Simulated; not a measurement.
# B, r2SCAN: a self-consistent calculation at fixed positions

Program: an electronic-structure code (development build), plane waves with its own PAW datasets. The system is an isolated atom, molecule or cluster in a periodic box.

## Input

Lengths are in Å, energies in eV and positions fractional. Keys for the starting density, mixing and convergence are left out.

```yaml
crystal:
  lattice:
    - [8.393488, 0.0, 0.0]
    - [0.0, 9.021657, 0.0]
    - [0.0, 0.0, 9.264007]
  atoms:
    - { symbol: B, position: [0.178516, 0.642327, 0.515538] }
kpoints:
  mp_grid: { grid: [1, 1, 1], shift: [0.0, 0.0, 0.0] }
magnetization:
  spin_polarized: false
scf:
  occupations: { method: fermi_dirac }
  lower_state_search: "off"
hamiltonian:
  pseudopotentials: { kind: paw }
  xc: r2scan
basis:
  ecutwfc: 500
```

## Result

- Free energy: -149.7947 eV per cell, -149.7947 eV per atom (its zero depends on the PAW datasets)
- Energy extrapolated to zero smearing: -149.6596 eV per cell
- Valence electrons: 3
- k-points at the start of the run: 1
- Spin: not polarised

Electrons near each atom are the smooth valence density's integral over a sphere (radii in Å: B 1.15). The spheres may overlap, only waves up to 11 Å⁻¹ are summed, and the values aren't ionic charges.

| Atom | Electrons |
|---|---|
| B 1 | 1.86 |

Long-wave Fourier components of the smooth valence density, as its integral over the cell times exp(-iG·r), in electrons:

| h k l | d, Å | Re | Im |
|---|---|---|---|
| 0 0 1 | 9.264 | -2.67 | 0.26 |
| 0 1 0 | 9.022 | -1.67 | 2.08 |
| 1 0 0 | 8.393 | 1.14 | -2.36 |
| 0 1 1 | 6.463 | 1.31 | -2.00 |
| 0 1 -1 | 6.463 | 1.67 | -1.71 |
| 1 0 1 | 6.220 | -0.81 | 2.21 |
| 1 0 -1 | 6.220 | -1.22 | 2.01 |
| 1 1 0 | 6.145 | 1.01 | 2.11 |
| 1 -1 0 | 6.145 | -2.28 | 0.53 |
| 1 1 1 | 5.121 | -1.09 | -1.80 |
| 1 1 -1 | 5.121 | -0.72 | -1.98 |
| 1 -1 1 | 5.121 | 1.99 | -0.67 |
| 1 -1 -1 | 5.121 | 2.09 | -0.27 |
| 0 0 2 | 4.632 | 1.91 | -0.38 |

This state isn't known to be the ground state.
